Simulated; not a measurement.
# Pr2Ti2S2O5, r2SCAN: a self-consistent calculation at fixed positions

Program: an electronic-structure code (development build), plane waves with its own PAW datasets. The cell matches entry 7110442 of the Crystallography Open Database, at 1.024 times its volume per atom.

## Input

Lengths are in Å, energies in eV and positions fractional. Keys for the starting density, mixing and convergence are left out.

```yaml
crystal:
  lattice:
    - [0.0, 3.901517, 0.0]
    - [3.901517, 0.0, 0.0]
    - [1.950758, 1.950758, -11.608802]
  atoms:
    - { symbol: Pr, position: [0.33434, 0.33434, 0.33132] }
    - { symbol: Pr, position: [0.66566, 0.66566, 0.66868] }
    - { symbol: Ti, position: [0.07796, 0.07796, 0.84408] }
    - { symbol: Ti, position: [0.92204, 0.92204, 0.15592] }
    - { symbol: S, position: [0.20301, 0.20301, 0.59398] }
    - { symbol: S, position: [0.79699, 0.79699, 0.40602] }
    - { symbol: O, position: [0.5967, 0.0967, 0.8066] }
    - { symbol: O, position: [0.0967, 0.5967, 0.8066] }
    - { symbol: O, position: [0.4033, 0.9033, 0.1934] }
    - { symbol: O, position: [0.9033, 0.4033, 0.1934] }
    - { symbol: O, position: [0.0, 0.0, 0.0] }
kpoints:
  mp_grid: { grid: [5, 5, 2], shift: [0.0, 0.0, 0.0] }
magnetization:
  spin_polarized: false
scf:
  occupations: { method: fermi_dirac }
  lower_state_search: standard
hamiltonian:
  pseudopotentials: { kind: paw }
  xc: r2scan
basis:
  ecutwfc: 500
```

## Result

- Free energy: -23579.6396 eV per cell, -2143.6036 eV per atom (its zero depends on the PAW datasets)
- Energy extrapolated to zero smearing: -23579.2750 eV per cell
- Valence electrons: 92
- k-points at the start of the run: 18
- Spin: not polarised

Electrons near each atom are the smooth valence density's integral over a sphere (radii in Å: Pr 1.40, Ti 1.40, S 1.32, O 0.95). The spheres may overlap, only waves up to 11 Å⁻¹ are summed, and the values aren't ionic charges.

| Atom | Electrons |
|---|---|
| Pr 1 | 10.35 |
| Pr 2 | 10.35 |
| Ti 3 | 11.68 |
| Ti 4 | 11.68 |
| S 5 | 5.46 |
| S 6 | 5.46 |
| O 7 | 5.74 |
| O 8 | 5.74 |
| O 9 | 5.74 |
| O 10 | 5.74 |
| O 11 | 5.76 |

Long-wave Fourier components of the smooth valence density, as its integral over the cell times exp(-iG·r), in electrons:

| h k l | d, Å | Re | Im |
|---|---|---|---|
| 0 0 1 | 11.609 | 5.58 | 0.00 |
| 0 0 2 | 5.804 | -25.6 | 0.00 |
| 0 0 3 | 3.870 | -12.8 | 0.00 |
| 0 1 0 | 3.848 | 14.5 | 0.00 |
| 0 1 1 | 3.848 | 14.5 | 0.00 |
| 1 0 0 | 3.848 | 14.5 | 0.00 |
| 1 0 1 | 3.848 | 14.5 | 0.00 |
| 0 1 2 | 3.484 | 14.7 | 0.00 |
| 0 1 -1 | 3.484 | 14.7 | 0.00 |
| 1 0 2 | 3.484 | 14.7 | 0.00 |
| 1 0 -1 | 3.484 | 14.7 | 0.00 |
| 0 1 -2 | 2.987 | -6.32 | 0.00 |
| 1 0 -2 | 2.987 | -6.32 | 0.00 |
| 0 1 3 | 2.987 | -6.32 | 0.00 |

This state isn't known to be the ground state.
